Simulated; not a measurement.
# C2Cl2O4Pb2, PBE with spin-orbit coupling: a self-consistent calculation at fixed positions

Program: an electronic-structure code (development build), plane waves with its own PAW datasets. The cell is strained, with displaced atoms. It was generated, and needn't be a real material.

## Input

Lengths are in Å, energies in eV and positions fractional. Keys for the starting density, mixing and convergence are left out.

```yaml
crystal:
  lattice:
    - [2.948808, 2.892847, -0.002558]
    - [2.95318, -2.89727, -0.000905]
    - [0.858923, 0.002001, -9.252684]
  atoms:
    - { symbol: C, position: [0.604487, 0.406146, 0.486421] }
    - { symbol: C, position: [0.387123, 0.621261, 0.492575] }
    - { symbol: Cl, position: [0.240432, 0.280192, 0.878238] }
    - { symbol: Cl, position: [0.744554, 0.729071, 0.125352] }
    - { symbol: O, position: [0.789309, 0.297744, 0.612201] }
    - { symbol: O, position: [0.688611, 0.200625, 0.398753] }
    - { symbol: O, position: [0.203435, 0.680945, 0.388262] }
    - { symbol: O, position: [0.30605, 0.815787, 0.613531] }
    - { symbol: Pb, position: [0.777021, 0.75002, 0.765661] }
    - { symbol: Pb, position: [0.23184, 0.216539, 0.228991] }
kpoints:
  mp_grid: { grid: [5, 4, 2], shift: [0.0, 0.0, 0.5] }
magnetization:
  noncollinear: true
  spin_orbit: true
scf:
  occupations: { method: fermi_dirac }
hamiltonian:
  pseudopotentials: { kind: paw_fr }
  xc: pbe
basis:
  ecutwfc: 420
```

## Result

- Free energy: -28818.5766 eV per cell, -2881.8577 eV per atom (its zero depends on the PAW datasets)
- Energy extrapolated to zero smearing: -28818.5622 eV per cell
- Valence electrons: 74
- k-points at the start of the run: 20
- Spin: spinor wavefunctions, with every site's spin moment under 0.01 μB

Electrons near each atom are the smooth valence density's integral over a sphere (radii in Å: C 1.06, Cl 1.28, O 0.95, Pb 1.40). The spheres may overlap, only waves up to 11 Å⁻¹ are summed, and the values aren't ionic charges.

| Atom | Electrons |
|---|---|
| C 1 | 5.49 |
| C 2 | 5.43 |
| Cl 3 | 6.18 |
| Cl 4 | 6.19 |
| O 5 | 5.66 |
| O 6 | 5.95 |
| O 7 | 5.91 |
| O 8 | 5.69 |
| Pb 9 | 11.82 |
| Pb 10 | 11.78 |

Long-wave Fourier components of the smooth valence density, as its integral over the cell times exp(-iG·r), in electrons:

| h k l | d, Å | Re | Im |
|---|---|---|---|
| 0 0 1 | 9.252 | -13.0 | -0.10 |
| 0 0 2 | 4.626 | -9.87 | -0.12 |
| 0 1 0 | 4.128 | -3.92 | 0.20 |
| 1 0 0 | 4.121 | -2.42 | -0.15 |
| 0 1 1 | 3.864 | -8.11 | -1.10 |
| 1 0 1 | 3.860 | -6.58 | 0.45 |
| 0 1 -1 | 3.682 | 14.2 | 0.83 |
| 1 0 -1 | 3.676 | 16.6 | -1.37 |
| 0 1 2 | 3.184 | -1.04 | -3.02 |
| 1 0 2 | 3.183 | -1.58 | 0.29 |
| 0 0 3 | 3.084 | -5.88 | -1.35 |
| 0 1 -2 | 2.985 | -8.08 | 1.25 |
| 1 0 -2 | 2.982 | -9.43 | 0.23 |
| 1 1 0 | 2.938 | -3.13 | -1.02 |

This state isn't known to be the ground state.
